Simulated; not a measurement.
# Ge8Pr3Li4, PBE: a self-consistent calculation at fixed positions

Program: an electronic-structure code (development build), plane waves with its own PAW datasets. The cell is a crystal's, with a point defect. It was generated, and needn't be a real material.

## Input

Lengths are in Å, energies in eV and positions fractional. Keys for the starting density, mixing and convergence are left out.

```yaml
crystal:
  lattice:
    - [7.840317, -0.004266, 0.053734]
    - [-0.002165, 4.045339, 0.011077]
    - [0.073769, 0.029964, 10.922485]
  atoms:
    - { symbol: Ge, position: [0.21314, 0.228165, 0.062996] }
    - { symbol: Ge, position: [0.280467, 0.746835, 0.560498] }
    - { symbol: Ge, position: [0.717003, 0.284904, 0.446602] }
    - { symbol: Ge, position: [0.78288, 0.780139, 0.924371] }
    - { symbol: Ge, position: [0.14193, 0.253775, 0.675867] }
    - { symbol: Ge, position: [0.331036, 0.729992, 0.18533] }
    - { symbol: Ge, position: [0.643031, 0.248111, 0.810582] }
    - { symbol: Ge, position: [0.845185, 0.760384, 0.312484] }
    - { symbol: Pr, position: [0.16765, 0.274291, 0.371417] }
    - { symbol: Pr, position: [0.367049, 0.743297, 0.864935] }
    - { symbol: Pr, position: [0.637711, 0.27182, 0.127351] }
    - { symbol: Li, position: [0.497125, 0.218748, 0.607355] }
    - { symbol: Li, position: [0.038446, 0.810157, 0.11625] }
    - { symbol: Li, position: [0.008178, 0.248611, 0.885814] }
    - { symbol: Li, position: [0.485887, 0.781358, 0.375801] }
kpoints:
  mp_grid: { grid: [3, 5, 2], shift: [0.0, 0.5, 0.0] }
magnetization:
  spin_polarized: false
scf:
  occupations: { method: fermi_dirac }
  lower_state_search: "off"
hamiltonian:
  pseudopotentials: { kind: paw }
  xc: pbe
basis:
  ecutwfc: 420
```

## Result

- Free energy: -55986.4470 eV per cell, -3732.4298 eV per atom (its zero depends on the PAW datasets)
- Energy extrapolated to zero smearing: -55985.7156 eV per cell
- Valence electrons: 163
- k-points at the start of the run: 16
- Spin: not polarised

Electrons near each atom are the smooth valence density's integral over a sphere (radii in Å: Ge 1.40, Pr 1.40, Li 1.40). The spheres may overlap, only waves up to 11 Å⁻¹ are summed, and the values aren't ionic charges.

| Atom | Electrons |
|---|---|
| Ge 1 | 13.01 |
| Ge 2 | 12.98 |
| Ge 3 | 12.69 |
| Ge 4 | 12.87 |
| Ge 5 | 12.79 |
| Ge 6 | 13.03 |
| Ge 7 | 12.89 |
| Ge 8 | 12.85 |
| Pr 9 | 10.38 |
| Pr 10 | 10.37 |
| Pr 11 | 10.34 |
| Li 12 | 2.86 |
| Li 13 | 3.04 |
| Li 14 | 2.85 |
| Li 15 | 2.86 |

Long-wave Fourier components of the smooth valence density, as its integral over the cell times exp(-iG·r), in electrons:

| h k l | d, Å | Re | Im |
|---|---|---|---|
| 0 0 1 | 10.922 | 6.30 | -7.29 |
| 1 0 0 | 7.840 | -7.76 | -11.1 |
| 1 0 1 | 6.410 | -5.49 | 0.51 |
| 1 0 -1 | 6.328 | -9.09 | 10.5 |
| 0 0 2 | 5.461 | 0.18 | 8.40 |
| 1 0 2 | 4.510 | -39.3 | 1.11 |
| 1 0 -2 | 4.453 | 40.5 | -2.86 |
| 0 1 0 | 4.045 | -0.72 | -7.54 |
| 2 0 0 | 3.920 | -52.4 | -9.89 |
| 0 1 1 | 3.800 | 17.7 | 7.46 |
| 0 1 -1 | 3.787 | -8.01 | 2.81 |
| 2 0 1 | 3.705 | 16.2 | 9.40 |
| 2 0 -1 | 3.674 | -13.1 | -3.07 |
| 0 0 3 | 3.640 | -9.64 | -2.02 |

This state isn't known to be the ground state.
